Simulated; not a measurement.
# Ba2CuBrO2, a composed functional: a self-consistent calculation at fixed positions

Program: an electronic-structure code (development build), plane waves with its own PAW datasets. The cell is strained, with displaced atoms. It was generated, and needn't be a real material.

## Input

Lengths are in Å, energies in eV and positions fractional. Keys for the starting density, mixing and convergence are left out.

```yaml
crystal:
  lattice:
    - [4.368752, -0.060791, 0.040389]
    - [-2.237023, 3.863498, -0.035853]
    - [-2.109413, 1.266684, 9.706563]
  atoms:
    - { symbol: Ba, position: [0.711326, 0.22211, 0.215421], spin: 0.0 }
    - { symbol: Ba, position: [0.293992, 0.781439, 0.748337], spin: 0.0 }
    - { symbol: Cu, position: [0.485786, 0.492289, 0.519449], spin: 1.0 }
    - { symbol: Br, position: [0.005584, 0.994961, 0.00085], spin: 0.0 }
    - { symbol: O, position: [0.469516, 0.597355, 0.320727], spin: 0.0 }
    - { symbol: O, position: [0.549872, 0.41825, 0.697173], spin: 0.0 }
kpoints:
  mp_grid: { grid: [3, 3, 1], shift: [0, 0, 0] }
magnetization:
  spin_polarized: true
scf:
  occupations: { method: fermi_dirac }
hamiltonian:
  pseudopotentials: { kind: paw }
  xc:
    exchange: pbe
    correlation: pbe
    exx: { coeff: 0.244, omega: 0.326 }
basis:
  ecutwfc: 420
```

## Result

The hybrid ran on the mesh above. Its free energy and density were then corrected to a 5×5×2 mesh, by adding the change that a PBE run showed between the two meshes.

- Free energy: -22458.9485 eV per cell, -3743.1581 eV per atom (its zero depends on the PAW datasets)
- Valence electrons: 58
- k-points at the start of the run: 5
- Spin: collinear, with every site's spin moment under 0.01 μB

Electrons near each atom are the smooth valence density's integral over a sphere (radii in Å: Ba 1.40, Cu 1.40, Br 1.40, O 0.95). The spheres may overlap, only waves up to 11 Å⁻¹ are summed, and the values aren't ionic charges.

| Atom | Electrons |
|---|---|
| Ba 1 | 7.35 |
| Ba 2 | 7.39 |
| Cu 3 | 19.13 |
| Br 4 | 6.15 |
| O 5 | 5.60 |
| O 6 | 5.74 |

Long-wave Fourier components of the smooth valence density, as its integral over the cell times exp(-iG·r), in electrons:

| h k l | d, Å | Re | Im |
|---|---|---|---|
| 0 0 1 | 9.730 | -14.5 | 2.64 |
| 0 0 2 | 4.865 | 1.52 | -5.99 |
| 0 1 0 | 3.803 | -18.9 | -0.20 |
| 1 -1 -1 | 3.797 | -21.7 | -3.23 |
| 1 -1 0 | 3.732 | 17.4 | 0.33 |
| 1 0 0 | 3.725 | -24.2 | -0.92 |
| 0 1 1 | 3.699 | 19.1 | -2.89 |
| 1 0 -1 | 3.622 | 16.2 | 4.37 |
| 0 1 -1 | 3.404 | 25.3 | 1.66 |
| 1 -1 -2 | 3.370 | 26.4 | 2.21 |
| 1 0 1 | 3.352 | 27.8 | -0.04 |
| 0 0 3 | 3.244 | -4.32 | 3.00 |
| 1 -1 1 | 3.239 | -9.03 | 0.55 |
| 0 1 2 | 3.192 | -12.1 | 1.98 |

This state isn't known to be the ground state.
